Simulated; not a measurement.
# LaS, HSE06: a self-consistent calculation at fixed positions

Program: an electronic-structure code (development build), plane waves with its own PAW datasets. The cell is strained, with displaced atoms. It was generated, and needn't be a real material.

## Input

Lengths are in Å, energies in eV and positions fractional. Keys for the starting density, mixing and convergence are left out.

```yaml
crystal:
  lattice:
    - [0.025429, 2.972324, 2.97639]
    - [3.025172, 0.023601, 2.978219]
    - [3.082478, 3.031459, -0.033705]
  atoms:
    - { symbol: La, position: [0.99989, 0.006694, 0.991406] }
    - { symbol: S, position: [0.499958, 0.480683, 0.50413] }
kpoints:
  mp_grid: { grid: [3, 3, 3], shift: [0, 0, 0] }
magnetization:
  spin_polarized: false
scf:
  occupations: { method: gaussian, width: 0.0566 }
hamiltonian:
  pseudopotentials: { kind: paw }
  xc: hse06
basis:
  ecutwfc: 420
```

## Result

The hybrid ran on the mesh above. Its free energy and density were then corrected to a 5×5×5 mesh, by adding the change that a PBE run showed between the two meshes.

- Free energy: -7161.6211 eV per cell, -3580.8106 eV per atom (its zero depends on the PAW datasets)
- Valence electrons: 17
- k-points at the start of the run: 14
- Spin: not polarised

Electrons near each atom are the smooth valence density's integral over a sphere (radii in Å: La 1.40, S 1.32). The spheres may overlap, only waves up to 11 Å⁻¹ are summed, and the values aren't ionic charges.

| Atom | Electrons |
|---|---|
| La 1 | 8.14 |
| S 2 | 5.39 |

Long-wave Fourier components of the smooth valence density, as its integral over the cell times exp(-iG·r), in electrons:

| h k l | d, Å | Re | Im |
|---|---|---|---|
| 0 0 1 | 3.531 | 1.66 | 0.37 |
| 1 1 1 | 3.479 | 1.64 | -0.26 |
| 0 1 0 | 3.443 | 1.62 | -0.61 |
| 1 0 0 | 3.440 | 1.59 | 0.00 |
| 0 1 1 | 3.040 | 6.71 | 0.31 |
| 1 1 0 | 2.994 | 6.56 | 0.16 |
| 1 0 1 | 2.989 | 6.56 | 0.15 |
| 1 1 2 | 2.161 | 2.96 | 0.20 |
| 1 0 -1 | 2.144 | 2.87 | -0.06 |
| 0 1 -1 | 2.128 | 2.74 | -0.01 |
| 1 2 1 | 2.122 | 2.73 | 0.18 |
| 2 1 1 | 2.103 | 2.62 | 0.12 |
| 1 -1 0 | 2.103 | 2.64 | -0.05 |
| 0 1 2 | 1.849 | 0.55 | 0.05 |

This state isn't known to be the ground state.
